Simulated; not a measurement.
# Y2O4Cu2, PBE +U: a self-consistent calculation at fixed positions

Program: an electronic-structure code (development build), plane waves with its own PAW datasets. The cell is a slab in vacuum. It was generated, and needn't be a real material.

## Input

Lengths are in Å, energies in eV and positions fractional. Keys for the starting density, mixing and convergence are left out.

```yaml
crystal:
  lattice:
    - [3.473994, 0.0, 0.0]
    - [1.654171, 3.015008, 0.0]
    - [0.0, 0.0, 23.087266]
  atoms:
    - { symbol: "Y", position: [0.878658, 0.038166, 0.333357], spin: 0.0 }
    - { symbol: "Y", position: [0.912262, 0.027254, 0.084974], spin: 0.0 }
    - { symbol: O, position: [0.221938, 0.316621, 0.376813], spin: 0.0 }
    - { symbol: O, position: [0.586145, 0.692242, 0.136319], spin: 0.0 }
    - { symbol: O, position: [0.336509, 0.34307, 0.041557], spin: 0.0 }
    - { symbol: O, position: [0.535648, 0.693005, 0.285343], spin: 0.0 }
    - { symbol: Cu, position: [0.156729, 0.350419, 0.459185], spin: 1.0 }
    - { symbol: Cu, position: [0.591854, 0.628821, 0.215548], spin: 1.0 }
kpoints:
  mp_grid: { grid: [6, 6, 1], shift: [0.5, 0.5, 0.0] }
magnetization:
  spin_polarized: true
scf:
  occupations: { method: methfessel_paxton, width: 0.1996 }
hamiltonian:
  pseudopotentials: { kind: paw }
  xc: pbe
  hubbard:
    projectors: all-electron-ortho-atomic
    sites: [{ species: Cu, l: d, u_eff: 6.27 }]
basis:
  ecutwfc: 420
```

## Result

- Free energy: -23221.4070 eV per cell, -2902.6759 eV per atom (its zero depends on the PAW datasets)
- Energy extrapolated to zero smearing: -23221.4050 eV per cell
- Valence electrons: 84
- k-points at the start of the run: 18
- Spin: collinear
- Total spin moment of the cell: about 0.5 μB

Electrons near each atom are the smooth valence density's integral over a sphere (radii in Å: Y 1.40, O 0.95, Cu 1.40). The spheres may overlap, only waves up to 11 Å⁻¹ are summed, and the values aren't ionic charges. The spin moments are the program's own, from other spheres that don't overlap.

| Atom | Electrons | Spin moment, μB |
|---|---|---|
| Y 1 | 9.13 | 0.00 |
| Y 2 | 9.15 | 0.00 |
| O 3 | 5.75 | 0.00 |
| O 4 | 5.69 | 0.12 |
| O 5 | 5.64 | 0.26 |
| O 6 | 5.89 | 0.01 |
| Cu 7 | 18.25 | 0.00 |
| Cu 8 | 19.65 | 0.06 |

Long-wave Fourier components of the smooth valence density, as its integral over the cell times exp(-iG·r), in electrons:

| h k l | d, Å | Re | Im |
|---|---|---|---|
| 0 0 1 | 23.087 | -6.16 | -54.2 |
| 0 0 2 | 11.544 | -1.78 | 0.87 |
| 0 0 3 | 7.696 | -7.93 | -14.6 |
| 0 0 4 | 5.772 | 6.83 | 6.22 |
| 0 0 5 | 4.617 | -2.18 | -19.8 |
| 0 0 6 | 3.848 | -3.20 | 0.45 |
| 0 0 7 | 3.298 | -14.5 | -15.3 |
| 1 0 0 | 3.046 | -5.75 | -2.83 |
| 1 0 1 | 3.019 | -5.07 | 26.4 |
| 1 0 -1 | 3.019 | -20.8 | 3.17 |
| 0 1 0 | 3.015 | -15.9 | -2.87 |
| 0 1 1 | 2.990 | 15.4 | 24.2 |
| 0 1 -1 | 2.990 | -2.94 | 5.00 |
| 1 1 0 | 2.974 | -9.00 | -12.8 |

This state isn't known to be the ground state.
